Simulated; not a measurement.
# Pd2CdDy, PBE +U: a self-consistent calculation at fixed positions

Program: an electronic-structure code (development build), plane waves with its own PAW datasets. The cell is a known structure type with other elements put in, then strained and with its atoms displaced. It was generated, and needn't be a real material.

## Input

Lengths are in Å, energies in eV and positions fractional. Keys for the starting density, mixing and convergence are left out.

```yaml
crystal:
  lattice:
    - [-0.067676, 3.436888, 3.366461]
    - [3.353634, -0.081849, 3.380634]
    - [3.32124, 3.418667, -0.049455]
  atoms:
    - { symbol: Pd, position: [0.279262, 0.211881, 0.239671], spin: 1.0 }
    - { symbol: Pd, position: [0.716676, 0.789768, 0.739958], spin: 1.0 }
    - { symbol: Cd, position: [0.050443, 0.982396, 0.960418], spin: 0.0 }
    - { symbol: Dy, position: [0.499909, 0.48267, 0.490759], spin: 5.0 }
kpoints:
  mp_grid: { grid: [5, 5, 5], shift: [0.0, 0.0, 0.5] }
magnetization:
  spin_polarized: true
scf:
  occupations: { method: cold, width: 0.0874 }
hamiltonian:
  pseudopotentials: { kind: paw }
  xc: pbe
  hubbard:
    projectors: all-electron-ortho-atomic
    sites:
      - { species: Dy, l: f, u_eff: 6.23 }
      - { species: Pd, l: d, u_eff: 2.55 }
basis:
  ecutwfc: 420
```

## Result

- Free energy: -32806.1936 eV per cell, -8201.5484 eV per atom (its zero depends on the PAW datasets)
- Energy extrapolated to zero smearing: -32806.1936 eV per cell
- Valence electrons: 76
- k-points at the start of the run: 63
- Spin: collinear
- Total spin moment of the cell: about 5.2 μB

Electrons near each atom are the smooth valence density's integral over a sphere (radii in Å: Pd 1.40, Cd 1.40, Dy 1.40). The spheres may overlap, only waves up to 11 Å⁻¹ are summed, and the values aren't ionic charges. The spin moments are the program's own, from other spheres that don't overlap.

| Atom | Electrons | Spin moment, μB |
|---|---|---|
| Pd 1 | 17.32 | 0.00 |
| Pd 2 | 17.35 | 0.00 |
| Cd 3 | 18.82 | 0.00 |
| Dy 4 | 17.71 | 5.04 |

Long-wave Fourier components of the smooth valence density, as its integral over the cell times exp(-iG·r), in electrons:

| h k l | d, Å | Re | Im |
|---|---|---|---|
| 0 1 0 | 3.988 | 7.74 | 0.09 |
| 1 0 0 | 3.967 | -5.32 | -4.98 |
| 0 0 1 | 3.939 | 0.52 | 3.00 |
| 1 1 1 | 3.864 | -0.19 | -1.86 |
| 1 0 1 | 3.467 | 2.94 | -2.16 |
| 1 1 0 | 3.398 | 2.07 | -1.70 |
| 0 1 1 | 3.370 | 2.14 | 5.89 |
| 1 -1 0 | 2.453 | 38.4 | -5.56 |
| 0 1 -1 | 2.450 | 40.5 | -2.34 |
| 1 0 -1 | 2.406 | 38.4 | -7.57 |
| 2 1 1 | 2.404 | 39.7 | 0.27 |
| 1 1 2 | 2.382 | 39.2 | 8.02 |
| 1 2 1 | 2.380 | 38.7 | 5.67 |
| 1 -1 1 | 2.107 | -6.16 | -1.87 |

This state isn't known to be the ground state. An open f shell has many self-consistent states, and a run often ends in a higher one.
